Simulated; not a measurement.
# Cl3Cr, r2SCAN +U with spin-orbit coupling: a self-consistent calculation at fixed positions

Program: an electronic-structure code (development build), plane waves with its own PAW datasets. The cell is a known structure type with other elements put in, then strained and with its atoms displaced. It was generated, and needn't be a real material.

## Input

Lengths are in Å, energies in eV and positions fractional. Keys for the starting density, mixing and convergence are left out.

```yaml
crystal:
  lattice:
    - [4.631837, -0.144841, -0.110939]
    - [-0.144841, 4.890757, -0.10414]
    - [-0.110939, -0.10414, 4.521551]
  atoms:
    - { symbol: Cl, position: [0.486095, 0.002707, 0.967639] }
    - { symbol: Cl, position: [0.000163, 0.487101, 0.979752] }
    - { symbol: Cl, position: [0.001733, 0.012807, 0.491644] }
    - { symbol: Cr, position: [0.980491, 0.975122, 0.001392], spin: 3, spin_axis: [-0.88556, -0.46445, -0.00859] }
kpoints:
  mp_grid: { grid: [4, 4, 4], shift: [0.0, 0.5, 0.0] }
magnetization:
  noncollinear: true
  spin_orbit: true
scf:
  occupations: { method: fermi_dirac }
hamiltonian:
  pseudopotentials: { kind: paw_fr }
  xc: r2scan
  hubbard:
    projectors: all-electron-ortho-atomic
    sites: [{ species: Cr, l: d, u_eff: 1.47 }]
basis:
  ecutwfc: 500
```

## Result

- Free energy: -6634.8971 eV per cell, -1658.7243 eV per atom (its zero depends on the PAW datasets)
- Energy extrapolated to zero smearing: -6634.8917 eV per cell
- Valence electrons: 35
- k-points at the start of the run: 64
- Spin: spinor wavefunctions
- Total spin moment of the cell: about (-2.7, -1.4, 0.0) μB

Electrons near each atom are the smooth valence density's integral over a sphere (radii in Å: Cl 1.28, Cr 1.40). The spheres may overlap, only waves up to 11 Å⁻¹ are summed, and the values aren't ionic charges. The spin moments are the program's own, under a smooth weight round each atom that overlaps its neighbours', so an atom can show some of a neighbour's spin and they needn't add up to the total.

| Atom | Electrons | Spin moment (x, y, z), μB |
|---|---|---|
| Cl 1 | 6.31 | -0.05, -0.03, 0.00 |
| Cl 2 | 6.24 | -0.01, 0.00, 0.00 |
| Cl 3 | 6.35 | -0.08, -0.04, 0.00 |
| Cr 4 | 13.23 | -2.36, -1.24, -0.02 |

Eigenvalues of the Hubbard occupation matrices (spin and orbital together):

- Cr 4 3d: 0.09 0.10 0.11 0.22 0.25 0.36 0.37 0.98 0.98 0.98

Long-wave Fourier components of the smooth valence density, as its integral over the cell times exp(-iG·r), in electrons:

| h k l | d, Å | Re | Im |
|---|---|---|---|
| 0 1 0 | 4.880 | 16.6 | 0.83 |
| 1 0 0 | 4.621 | 16.4 | 0.86 |
| 0 0 1 | 4.514 | 16.1 | 1.30 |
| 1 -1 0 | 3.465 | 5.75 | -0.15 |
| 0 1 -1 | 3.393 | 5.54 | 1.52 |
| 1 0 -1 | 3.314 | 5.62 | 1.52 |
| 1 1 0 | 3.255 | 5.36 | 1.76 |
| 0 1 1 | 3.239 | 5.61 | 1.43 |
| 1 0 1 | 3.151 | 5.74 | 0.29 |
| 1 -1 -1 | 2.755 | -0.41 | 0.68 |
| 1 -1 1 | 2.742 | -0.28 | -1.83 |
| 1 1 -1 | 2.728 | -0.69 | 3.47 |
| 1 1 1 | 2.561 | 0.10 | 1.04 |
| 0 2 0 | 2.440 | 14.9 | 2.40 |

This state isn't known to be the ground state.
